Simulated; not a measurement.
# Ba2Ti2O6, r2SCAN +U: a self-consistent calculation at fixed positions

Program: an electronic-structure code (development build), plane waves with its own PAW datasets. The cell matches entry 9014627 of the Crystallography Open Database, at 1.007 times its volume per atom.

## Input

Lengths are in Å, energies in eV and positions fractional. Keys for the starting density, mixing and convergence are left out.

```yaml
crystal:
  lattice:
    - [-3.98941536, 2.84177944, 2.85150093]
    - [0.0, -2.84177944, 2.85150093]
    - [-3.98941536, -2.84177944, -2.85150093]
  atoms:
    - { symbol: Ba, position: [0.0, 0.0, 0.0] }
    - { symbol: Ba, position: [0.5, 0.0, 0.5] }
    - { symbol: Ti, position: [0.00715, 0.5143, 0.49285] }
    - { symbol: Ti, position: [0.50715, 0.5143, 0.99285] }
    - { symbol: O, position: [0.2445, 0.489, 0.7555] }
    - { symbol: O, position: [0.7445, 0.489, 0.2555] }
    - { symbol: O, position: [0.002215, 0.99223, 0.497785] }
    - { symbol: O, position: [0.502215, 0.99223, 0.997785] }
    - { symbol: O, position: [0.246115, 0.50443, 0.253885] }
    - { symbol: O, position: [0.746115, 0.50443, 0.753885] }
kpoints:
  mp_grid: { grid: [3, 5, 3], shift: [0.0, 0.0, 0.0] }
magnetization:
  spin_polarized: true
scf:
  occupations: { method: tetrahedron }
hamiltonian:
  pseudopotentials: { kind: paw }
  xc: r2scan
  hubbard:
    projectors: all-electron-ortho-atomic
    sites: [{ species: Ti, l: d, u_eff: 3.34 }]
basis:
  ecutwfc: 500
```

## Result

- Free energy: -20361.9115 eV per cell, -2036.1912 eV per atom (its zero depends on the PAW datasets)
- Valence electrons: 80
- k-points at the start of the run: 16
- Spin: collinear, with every site's spin moment under 0.01 μB

Electrons near each atom are the smooth valence density's integral over a sphere (radii in Å: Ba 1.40, Ti 1.40, O 0.95). The spheres may overlap, only waves up to 11 Å⁻¹ are summed, and the values aren't ionic charges.

| Atom | Electrons |
|---|---|
| Ba 1 | 7.44 |
| Ba 2 | 7.44 |
| Ti 3 | 11.57 |
| Ti 4 | 11.57 |
| O 5 | 5.76 |
| O 6 | 5.76 |
| O 7 | 5.76 |
| O 8 | 5.76 |
| O 9 | 5.76 |
| O 10 | 5.76 |

Long-wave Fourier components of the smooth valence density, as its integral over the cell times exp(-iG·r), in electrons:

| h k l | d, Å | Re | Im |
|---|---|---|---|
| 1 0 -1 | 4.026 | -16.9 | 1.65 |
| 0 1 0 | 4.026 | -16.9 | 1.65 |
| 1 0 1 | 3.989 | -16.9 | 0.00 |
| 1 1 -1 | 2.852 | 10.6 | -1.65 |
| 1 -1 -1 | 2.842 | 10.9 | 0.00 |
| 1 1 1 | 2.834 | 10.8 | -2.53 |
| 2 0 0 | 2.834 | 10.8 | -2.53 |
| 0 0 2 | 2.834 | 10.8 | 2.53 |
| 1 -1 1 | 2.834 | 10.8 | 2.53 |
| 2 1 0 | 2.320 | 14.6 | 3.40 |
| 0 1 -2 | 2.320 | 14.6 | 3.40 |
| 0 1 2 | 2.315 | 14.4 | 0.00 |
| 2 -1 0 | 2.315 | 14.4 | 0.00 |
| 2 0 -2 | 2.013 | 29.7 | -0.56 |

This state isn't known to be the ground state.
